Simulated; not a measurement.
# Ru2Te4, HSE06: a self-consistent calculation at fixed positions

Program: an electronic-structure code (development build), plane waves with its own PAW datasets. The cell is strained, with displaced atoms. It was generated, and needn't be a real material.

## Input

Lengths are in Å, energies in eV and positions fractional. Keys for the starting density, mixing and convergence are left out.

```yaml
crystal:
  lattice:
    - [5.213214, -0.095448, 0.02794]
    - [-0.115521, 6.636244, 0.073078]
    - [0.021183, 0.045778, 4.137139]
  atoms:
    - { symbol: Ru, position: [0.995015, 0.00644, 0.011116] }
    - { symbol: Ru, position: [0.498817, 0.50953, 0.489746] }
    - { symbol: Te, position: [0.22333, 0.368145, 0.003639] }
    - { symbol: Te, position: [0.766757, 0.627005, 0.993217] }
    - { symbol: Te, position: [0.721125, 0.132285, 0.502085] }
    - { symbol: Te, position: [0.284168, 0.858851, 0.506922] }
kpoints:
  mp_grid: { grid: [2, 2, 3], shift: [0, 0, 0] }
magnetization:
  spin_polarized: false
scf:
  occupations: { method: gaussian, width: 0.0211 }
hamiltonian:
  pseudopotentials: { kind: paw }
  xc: hse06
basis:
  ecutwfc: 420
```

## Result

The hybrid ran on the mesh above. Its free energy and density were then corrected to a 4×3×4 mesh, by adding the change that a PBE run showed between the two meshes.

- Free energy: -39700.8170 eV per cell, -6616.8028 eV per atom (its zero depends on the PAW datasets)
- Valence electrons: 96
- k-points at the start of the run: 8
- Spin: not polarised

Electrons near each atom are the smooth valence density's integral over a sphere (radii in Å: Ru 1.40, Te 1.40). The spheres may overlap, only waves up to 11 Å⁻¹ are summed, and the values aren't ionic charges.

| Atom | Electrons |
|---|---|
| Ru 1 | 15.18 |
| Ru 2 | 15.32 |
| Te 3 | 14.15 |
| Te 4 | 14.17 |
| Te 5 | 14.13 |
| Te 6 | 14.13 |

Long-wave Fourier components of the smooth valence density, as its integral over the cell times exp(-iG·r), in electrons:

| h k l | d, Å | Re | Im |
|---|---|---|---|
| 0 1 0 | 6.632 | -0.94 | 0.50 |
| 1 0 0 | 5.210 | -1.58 | 0.52 |
| 1 -1 0 | 4.170 | 18.7 | 2.86 |
| 0 0 1 | 4.136 | 0.00 | -0.76 |
| 1 1 0 | 4.028 | 19.4 | -1.46 |
| 0 1 1 | 3.545 | -7.10 | -1.55 |
| 0 1 -1 | 3.475 | -5.56 | -1.87 |
| 0 2 0 | 3.316 | 17.0 | -2.35 |
| 1 0 1 | 3.257 | 27.1 | 0.25 |
| 1 0 -1 | 3.222 | 27.5 | 0.57 |
| 1 -1 -1 | 2.945 | 26.7 | 1.15 |
| 1 -1 1 | 2.929 | 27.9 | -2.09 |
| 1 1 1 | 2.918 | -25.4 | -1.49 |
| 1 1 -1 | 2.854 | -25.9 | 0.67 |

This state isn't known to be the ground state.
